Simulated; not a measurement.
# Hg2Sb2O8, r2SCAN: a self-consistent calculation at fixed positions

Program: an electronic-structure code (development build), plane waves with its own PAW datasets. The cell is a known structure type with other elements put in, at an estimated volume. It was generated, and needn't be a real material.

## Input

Lengths are in Å, energies in eV and positions fractional. Keys for the starting density, mixing and convergence are left out.

```yaml
crystal:
  lattice:
    - [0.0, 4.713434, 0.0]
    - [5.267444, 0.0, 0.0]
    - [-1.532948, 2.356717, -5.605502]
  atoms:
    - { symbol: Hg, position: [0.7625, 0.75, 0.5] }
    - { symbol: Hg, position: [0.2375, 0.25, 0.5] }
    - { symbol: Sb, position: [0.0, 0.0, 0.0] }
    - { symbol: Sb, position: [0.5, 0.5, 0.0] }
    - { symbol: O, position: [0.996, 0.966, 0.69] }
    - { symbol: O, position: [0.186, 0.534, 0.31] }
    - { symbol: O, position: [0.004, 0.034, 0.31] }
    - { symbol: O, position: [0.814, 0.466, 0.69] }
    - { symbol: O, position: [0.354, 0.178, 0.876] }
    - { symbol: O, position: [0.73, 0.322, 0.124] }
    - { symbol: O, position: [0.646, 0.822, 0.124] }
    - { symbol: O, position: [0.27, 0.678, 0.876] }
kpoints:
  mp_grid: { grid: [4, 4, 3], shift: [0.5, 0.0, 0.0] }
magnetization:
  spin_polarized: false
scf:
  occupations: { method: fermi_dirac }
  lower_state_search: "off"
hamiltonian:
  pseudopotentials: { kind: paw }
  xc: r2scan
basis:
  ecutwfc: 500
```

## Result

- Free energy: -45189.1483 eV per cell, -3765.7624 eV per atom (its zero depends on the PAW datasets)
- Energy extrapolated to zero smearing: -45189.0760 eV per cell
- Valence electrons: 118
- k-points at the start of the run: 24
- Spin: not polarised

Electrons near each atom are the smooth valence density's integral over a sphere (radii in Å: Hg 1.40, Sb 1.40, O 0.95). The spheres may overlap, only waves up to 11 Å⁻¹ are summed, and the values aren't ionic charges.

| Atom | Electrons |
|---|---|
| Hg 1 | 18.63 |
| Hg 2 | 18.63 |
| Sb 3 | 14.47 |
| Sb 4 | 14.47 |
| O 5 | 5.77 |
| O 6 | 5.77 |
| O 7 | 5.77 |
| O 8 | 5.77 |
| O 9 | 5.86 |
| O 10 | 5.86 |
| O 11 | 5.86 |
| O 12 | 5.86 |

Long-wave Fourier components of the smooth valence density, as its integral over the cell times exp(-iG·r), in electrons:

| h k l | d, Å | Re | Im |
|---|---|---|---|
| 0 0 1 | 5.606 | -1.89 | 0.00 |
| 1 0 0 | 4.345 | 9.30 | 0.00 |
| 1 0 1 | 4.345 | -9.30 | 0.00 |
| 1 1 0 | 3.483 | -0.93 | 0.00 |
| 1 -1 1 | 3.483 | -0.93 | 0.00 |
| 1 1 1 | 3.147 | 43.7 | 0.00 |
| 1 -1 0 | 3.147 | 43.7 | 0.00 |
| 1 0 2 | 2.928 | 14.5 | 0.00 |
| 1 0 -1 | 2.928 | -14.5 | 0.00 |
| 0 0 2 | 2.803 | 27.7 | 0.00 |
| 1 1 -1 | 2.800 | 34.4 | 0.00 |
| 1 -1 2 | 2.800 | 34.4 | 0.00 |
| 0 2 -1 | 2.584 | 21.9 | 0.00 |
| 0 2 0 | 2.540 | -1.64 | 0.00 |

This state isn't known to be the ground state.
